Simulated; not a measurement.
# Au2Cl4, revPBE: a self-consistent calculation at fixed positions

Program: an electronic-structure code (development build), plane waves with its own PAW datasets. The cell is a known structure type with other elements put in, at an estimated volume. It was generated, and needn't be a real material.

## Input

Lengths are in Å, energies in eV and positions fractional. Keys for the starting density, mixing and convergence are left out.

```yaml
crystal:
  lattice:
    - [3.88213, 0.0, 0.0]
    - [0.0, 3.403232, 0.0]
    - [0.0, 0.0, 11.208248]
  atoms:
    - { symbol: Au, position: [0.0, 0.5, 0.0] }
    - { symbol: Au, position: [0.5, 0.0, 0.5] }
    - { symbol: Cl, position: [0.173, 0.0, 0.132] }
    - { symbol: Cl, position: [0.327, 0.5, 0.632] }
    - { symbol: Cl, position: [0.673, 0.5, 0.368] }
    - { symbol: Cl, position: [0.827, 0.0, 0.868] }
kpoints:
  mp_grid: { grid: [5, 5, 2], shift: [0.5, 0.5, 0.0] }
magnetization:
  spin_polarized: false
scf:
  occupations: { method: fermi_dirac }
  lower_state_search: "off"
hamiltonian:
  pseudopotentials: { kind: paw }
  xc: revpbe
basis:
  ecutwfc: 420
```

## Result

- Free energy: -30648.2800 eV per cell, -5108.0467 eV per atom (its zero depends on the PAW datasets)
- Energy extrapolated to zero smearing: -30648.1865 eV per cell
- Valence electrons: 66
- k-points at the start of the run: 18
- Spin: not polarised

Electrons near each atom are the smooth valence density's integral over a sphere (radii in Å: Au 1.40, Cl 1.28). The spheres may overlap, only waves up to 11 Å⁻¹ are summed, and the values aren't ionic charges.

| Atom | Electrons |
|---|---|
| Au 1 | 17.96 |
| Au 2 | 17.96 |
| Cl 3 | 6.30 |
| Cl 4 | 6.30 |
| Cl 5 | 6.30 |
| Cl 6 | 6.30 |

Long-wave Fourier components of the smooth valence density, as the integral over the cell of the density times exp(-iG·r), in electrons:

| h k l | d, Å | Re | Im |
|---|---|---|---|
| 0 0 2 | 5.604 | 30.4 | 0.00 |
| 1 0 1 | 3.668 | 32.4 | 0.00 |
| 1 0 -1 | 3.668 | 32.4 | 0.00 |
| 0 1 1 | 3.256 | -14.4 | 0.00 |
| 0 1 -1 | 3.256 | -14.4 | 0.00 |
| 1 0 2 | 3.191 | -13.1 | 0.00 |
| 1 0 -2 | 3.191 | 13.1 | 0.00 |
| 0 0 4 | 2.802 | 9.60 | 0.00 |
| 1 0 3 | 2.692 | 16.7 | 0.00 |
| 1 0 -3 | 2.692 | 16.7 | 0.00 |
| 1 1 0 | 2.559 | -15.0 | 0.00 |
| 1 -1 0 | 2.559 | -15.0 | 0.00 |
| 0 1 3 | 2.516 | -27.9 | 0.00 |
| 0 1 -3 | 2.516 | -27.9 | 0.00 |

This state isn't known to be the ground state.
